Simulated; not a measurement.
# Cu4S2O10, r2SCAN: a self-consistent calculation at fixed positions

Program: an electronic-structure code (development build), plane waves with its own PAW datasets. The cell matches entry 9009694 of the Crystallography Open Database, at 1.002 times its volume per atom.

## Input

Lengths are in Å, energies in eV and positions fractional. Keys for the starting density, mixing and convergence are left out.

```yaml
crystal:
  lattice:
    - [4.68774, 3.161348, 0.0]
    - [4.68774, -3.161348, 0.0]
    - [-0.59893, -3.161348, -6.457875]
  atoms:
    - { symbol: Cu, position: [0.5, 0.0, 0.0] }
    - { symbol: Cu, position: [0.0, 0.5, 0.0] }
    - { symbol: Cu, position: [0.8539, 0.0721, 0.7818] }
    - { symbol: Cu, position: [0.1461, 0.9279, 0.2182] }
    - { symbol: S, position: [0.2867, 0.6024, 0.6843] }
    - { symbol: S, position: [0.7133, 0.3976, 0.3157] }
    - { symbol: O, position: [0.4806, 0.7038, 0.7768] }
    - { symbol: O, position: [0.5194, 0.2962, 0.2232] }
    - { symbol: O, position: [0.8354, 0.2947, 0.5407] }
    - { symbol: O, position: [0.1646, 0.7053, 0.4593] }
    - { symbol: O, position: [0.1297, 0.1514, 0.9783] }
    - { symbol: O, position: [0.8703, 0.8486, 0.0217] }
    - { symbol: O, position: [0.4324, 0.301, 0.7502] }
    - { symbol: O, position: [0.9488, 0.3178, 0.2498] }
    - { symbol: O, position: [0.5676, 0.699, 0.2498] }
    - { symbol: O, position: [0.0512, 0.6822, 0.7502] }
kpoints:
  mp_grid: { grid: [4, 4, 3], shift: [0.5, 0.5, 0.5] }
magnetization:
  spin_polarized: false
scf:
  occupations: { method: methfessel_paxton, width: 0.0672 }
  lower_state_search: "off"
hamiltonian:
  pseudopotentials: { kind: paw }
  xc: r2scan
basis:
  ecutwfc: 500
```

## Result

- Free energy: -34012.7573 eV per cell, -2125.7973 eV per atom (its zero depends on the PAW datasets)
- Energy extrapolated to zero smearing: -34012.7583 eV per cell
- Valence electrons: 148
- k-points at the start of the run: 24
- Spin: not polarised

Electrons near each atom are the smooth valence density's integral over a sphere (radii in Å: Cu 1.40, S 1.32, O 0.95). The spheres may overlap, only waves up to 11 Å⁻¹ are summed, and the values aren't ionic charges.

| Atom | Electrons |
|---|---|
| Cu 1 | 18.90 |
| Cu 2 | 18.90 |
| Cu 3 | 18.92 |
| Cu 4 | 18.92 |
| S 5 | 10.24 |
| S 6 | 10.24 |
| O 7 | 5.97 |
| O 8 | 5.97 |
| O 9 | 6.03 |
| O 10 | 6.03 |
| O 11 | 5.72 |
| O 12 | 5.72 |
| O 13 | 5.97 |
| O 14 | 5.97 |
| O 15 | 5.97 |
| O 16 | 5.97 |

Long-wave Fourier components of the smooth valence density, as its integral over the cell times exp(-iG·r), in electrons:

| h k l | d, Å | Re | Im |
|---|---|---|---|
| 0 0 1 | 6.458 | 40.6 | 0.00 |
| 0 1 0 | 4.941 | 16.2 | 0.00 |
| 1 0 -1 | 4.941 | 16.2 | 0.00 |
| 0 1 1 | 4.766 | 21.1 | 0.00 |
| 1 0 0 | 4.766 | 21.1 | 0.00 |
| 1 1 0 | 4.668 | 9.60 | 0.00 |
| 1 1 -1 | 3.961 | -10.6 | 0.00 |
| 1 1 1 | 3.627 | -59.4 | 0.00 |
| 0 1 -1 | 3.413 | 10.1 | 0.00 |
| 1 0 -2 | 3.413 | 10.1 | 0.00 |
| 0 1 2 | 3.244 | -7.69 | 0.00 |
| 1 0 1 | 3.244 | -7.69 | 0.00 |
| 0 0 2 | 3.229 | -11.4 | 0.00 |
| 1 -1 -1 | 3.161 | 19.0 | 0.00 |

This state isn't known to be the ground state.
